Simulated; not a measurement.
# Ca2O8Mg2, r2SCAN: a self-consistent calculation at fixed positions

Program: an electronic-structure code (development build), plane waves with its own PAW datasets. The cell is a known structure type with other elements put in, at an estimated volume. It was generated, and needn't be a real material.

## Input

Lengths are in Å, energies in eV and positions fractional. Keys for the starting density, mixing and convergence are left out.

```yaml
crystal:
  lattice:
    - [-3.272926, 3.310574, 3.475727]
    - [3.272926, -3.310574, 3.475727]
    - [3.272926, 3.310574, -3.475727]
  atoms:
    - { symbol: Ca, position: [0.2722, 0.25, 0.0222] }
    - { symbol: Ca, position: [0.7278, 0.75, 0.9778] }
    - { symbol: O, position: [0.272, 0.545, 0.317] }
    - { symbol: O, position: [0.728, 0.455, 0.683] }
    - { symbol: O, position: [0.728, 0.045, 0.273] }
    - { symbol: O, position: [0.272, 0.955, 0.727] }
    - { symbol: O, position: [0.188, 0.988, 0.2] }
    - { symbol: O, position: [0.288, 0.488, 0.8] }
    - { symbol: O, position: [0.812, 0.012, 0.8] }
    - { symbol: O, position: [0.712, 0.512, 0.2] }
    - { symbol: Mg, position: [0.5, 0.0, 0.5] }
    - { symbol: Mg, position: [0.0, 0.5, 0.5] }
kpoints:
  mp_grid: { grid: [4, 4, 4], shift: [0.5, 0.5, 0.5] }
magnetization:
  spin_polarized: false
scf:
  occupations: { method: cold, width: 0.0331 }
  lower_state_search: "off"
hamiltonian:
  pseudopotentials: { kind: paw }
  xc: r2scan
basis:
  ecutwfc: 500
```

## Result

- Free energy: -12032.2492 eV per cell, -1002.6874 eV per atom (its zero depends on the PAW datasets)
- Energy extrapolated to zero smearing: -12032.2496 eV per cell
- Valence electrons: 88
- k-points at the start of the run: 17
- Spin: not polarised

Electrons near each atom are the smooth valence density's integral over a sphere (radii in Å: Ca 1.40, O 0.95, Mg 1.40). The spheres may overlap, only waves up to 11 Å⁻¹ are summed, and the values aren't ionic charges.

| Atom | Electrons |
|---|---|
| Ca 1 | 9.44 |
| Ca 2 | 9.44 |
| O 3 | 5.47 |
| O 4 | 5.47 |
| O 5 | 5.47 |
| O 6 | 5.47 |
| O 7 | 5.47 |
| O 8 | 5.47 |
| O 9 | 5.47 |
| O 10 | 5.47 |
| Mg 11 | 9.46 |
| Mg 12 | 9.46 |

Long-wave Fourier components of the smooth valence density, as its integral over the cell times exp(-iG·r), in electrons:

| h k l | d, Å | Re | Im |
|---|---|---|---|
| 0 1 -1 | 4.794 | 3.51 | 0.00 |
| 1 0 0 | 4.794 | -3.51 | 0.00 |
| 1 -1 0 | 4.655 | -0.86 | 0.00 |
| 0 0 1 | 4.655 | -0.86 | 0.00 |
| 1 1 -1 | 3.476 | 2.18 | 0.00 |
| 1 -1 1 | 3.311 | 29.3 | 0.00 |
| 1 -1 -1 | 3.273 | 29.8 | 0.00 |
| 0 2 -1 | 2.785 | -14.6 | 0.00 |
| 1 1 0 | 2.785 | -14.6 | 0.00 |
| 1 1 -2 | 2.785 | -14.6 | 0.00 |
| 2 0 -1 | 2.785 | -14.6 | 0.00 |
| 1 0 1 | 2.719 | -0.94 | 0.00 |
| 1 -2 1 | 2.719 | 0.94 | 0.00 |
| 2 -1 0 | 2.719 | -0.94 | 0.00 |

This state isn't known to be the ground state.
